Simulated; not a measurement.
# HfYbBi2O4, r2SCAN +U: a self-consistent calculation at fixed positions

Program: an electronic-structure code (development build), plane waves with its own PAW datasets. The cell is a known structure type with other elements put in, at an estimated volume. It was generated, and needn't be a real material.

## Input

Lengths are in Å, energies in eV and positions fractional. Keys for the starting density, mixing and convergence are left out.

```yaml
crystal:
  lattice:
    - [3.723603, 0.0, 0.0]
    - [0.0, 3.723603, 0.0]
    - [0.0, 0.0, 9.174957]
  atoms:
    - { symbol: Hf, position: [0.0, 0.0, 0.5] }
    - { symbol: Yb, position: [0.0, 0.0, 0.0] }
    - { symbol: Bi, position: [0.5, 0.5, 0.7429] }
    - { symbol: Bi, position: [0.5, 0.5, 0.2571] }
    - { symbol: O, position: [0.5, 0.0, 0.862] }
    - { symbol: O, position: [0.0, 0.5, 0.862] }
    - { symbol: O, position: [0.5, 0.0, 0.138] }
    - { symbol: O, position: [0.0, 0.5, 0.138] }
kpoints:
  mp_grid: { grid: [5, 5, 2], shift: [0.0, 0.0, 0.0] }
magnetization:
  spin_polarized: false
scf:
  occupations: { method: gaussian, width: 0.0484 }
hamiltonian:
  pseudopotentials: { kind: paw }
  xc: r2scan
  hubbard:
    projectors: all-electron-ortho-atomic
    sites: [{ species: Hf, l: d, u_eff: 5.65 }]
basis:
  ecutwfc: 500
```

## Result

- Free energy: -56629.7388 eV per cell, -7078.7174 eV per atom (its zero depends on the PAW datasets)
- Energy extrapolated to zero smearing: -56629.7333 eV per cell
- Valence electrons: 104
- k-points at the start of the run: 26 (the crystal's symmetry wasn't imposed)
- Spin: not polarised

Electrons near each atom are the smooth valence density's integral over a sphere (radii in Å: Hf 1.40, Yb 1.40, Bi 1.40, O 0.95). The spheres may overlap, only waves up to 11 Å⁻¹ are summed, and the values aren't ionic charges.

| Atom | Electrons |
|---|---|
| Hf 1 | 23.67 |
| Yb 2 | 22.42 |
| Bi 3 | 12.99 |
| Bi 4 | 12.99 |
| O 5 | 5.81 |
| O 6 | 5.81 |
| O 7 | 5.81 |
| O 8 | 5.81 |

Eigenvalues of the Hubbard occupation matrices (for one spin):

- Hf 1 5d: 0.04 0.06 0.09 0.13 0.86

Long-wave Fourier components of the smooth valence density, as its integral over the cell times exp(-iG·r), in electrons:

| h k l | d, Å | Re | Im |
|---|---|---|---|
| 0 0 1 | 9.175 | 12.1 | 0.00 |
| 0 0 2 | 4.588 | 16.0 | 0.00 |
| 0 1 0 | 3.724 | 18.8 | 0.00 |
| 1 0 0 | 3.724 | 18.8 | 0.00 |
| 0 1 1 | 3.450 | 0.04 | 0.00 |
| 0 1 -1 | 3.450 | -0.07 | 0.00 |
| 1 0 1 | 3.450 | 0.05 | 0.00 |
| 1 0 -1 | 3.450 | -0.07 | 0.00 |
| 0 0 3 | 3.058 | -14.5 | 0.00 |
| 0 1 2 | 2.891 | 48.0 | 0.00 |
| 0 1 -2 | 2.891 | 48.3 | 0.00 |
| 1 0 2 | 2.891 | 48.0 | 0.00 |
| 1 0 -2 | 2.891 | 48.3 | 0.00 |
| 1 1 0 | 2.633 | 27.7 | 0.00 |

This state isn't known to be the ground state.
